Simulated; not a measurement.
# Li2ZrAuO6, Hartree-Fock: a self-consistent calculation at fixed positions

Program: an electronic-structure code (development build), plane waves with its own PAW datasets. The cell is a known structure type with other elements put in, at an estimated volume. It was generated, and needn't be a real material.

## Input

Lengths are in Å, energies in eV and positions fractional. Keys for the starting density, mixing and convergence are left out.

```yaml
crystal:
  lattice:
    - [4.895554, 0.0, 0.0]
    - [-2.447777, 4.23968, 0.0]
    - [-2.447777, 1.413227, 4.36896]
  atoms:
    - { symbol: Li, position: [0.29, 0.71, 0.87] }
    - { symbol: Li, position: [0.76, 0.24, 0.28] }
    - { symbol: Zr, position: [0.993, 0.007, 0.979] }
    - { symbol: Au, position: [0.5, 0.5, 0.5] }
    - { symbol: O, position: [0.126, 0.278, 0.231] }
    - { symbol: O, position: [0.722, 0.617, 0.231] }
    - { symbol: O, position: [0.383, 0.874, 0.231] }
    - { symbol: O, position: [0.228, 0.386, 0.728] }
    - { symbol: O, position: [0.614, 0.114, 0.728] }
    - { symbol: O, position: [0.886, 0.772, 0.728] }
kpoints:
  mp_grid: { grid: [3, 3, 3], shift: [0, 0, 0] }
magnetization:
  spin_polarized: false
scf:
  occupations: { method: fermi_dirac }
hamiltonian:
  pseudopotentials: { kind: paw }
  xc: hf
basis:
  ecutwfc: 420
```

## Result

The hybrid ran on the mesh above. Its free energy and density were then corrected to a 5×5×4 mesh, by adding the change that a PBE run showed between the two meshes.

- Free energy: -20909.2447 eV per cell, -2090.9245 eV per atom (its zero depends on the PAW datasets)
- Valence electrons: 73
- k-points at the start of the run: 6
- Spin: not polarised

Electrons near each atom are the smooth valence density's integral over a sphere (radii in Å: Li 1.40, Zr 1.40, Au 1.40, O 0.95). The spheres may overlap, only waves up to 11 Å⁻¹ are summed, and the values aren't ionic charges.

| Atom | Electrons |
|---|---|
| Li 1 | 4.21 |
| Li 2 | 4.23 |
| Zr 3 | 11.55 |
| Au 4 | 19.20 |
| O 5 | 5.97 |
| O 6 | 5.97 |
| O 7 | 5.97 |
| O 8 | 5.97 |
| O 9 | 5.97 |
| O 10 | 5.97 |

Long-wave Fourier components of the smooth valence density, as its integral over the cell times exp(-iG·r), in electrons:

| h k l | d, Å | Re | Im |
|---|---|---|---|
| 0 0 1 | 4.369 | -5.59 | 0.40 |
| 0 1 0 | 4.034 | -6.97 | 0.03 |
| 1 0 0 | 4.034 | -6.97 | -0.03 |
| 1 -1 -1 | 4.034 | -6.97 | 0.03 |
| 0 1 1 | 3.560 | 19.1 | 4.06 |
| 1 0 -1 | 3.560 | 19.1 | -4.06 |
| 1 -1 0 | 3.560 | 19.1 | 4.06 |
| 1 0 1 | 2.593 | 14.1 | -0.02 |
| 0 1 -1 | 2.593 | 14.1 | 0.02 |
| 1 -1 -2 | 2.593 | 14.1 | 0.02 |
| 1 1 0 | 2.448 | 5.98 | 0.22 |
| 1 -2 -1 | 2.448 | 5.98 | 0.22 |
| 2 -1 -1 | 2.448 | 5.98 | -0.22 |
| 1 0 -2 | 2.230 | -5.19 | -1.74 |

This state isn't known to be the ground state.
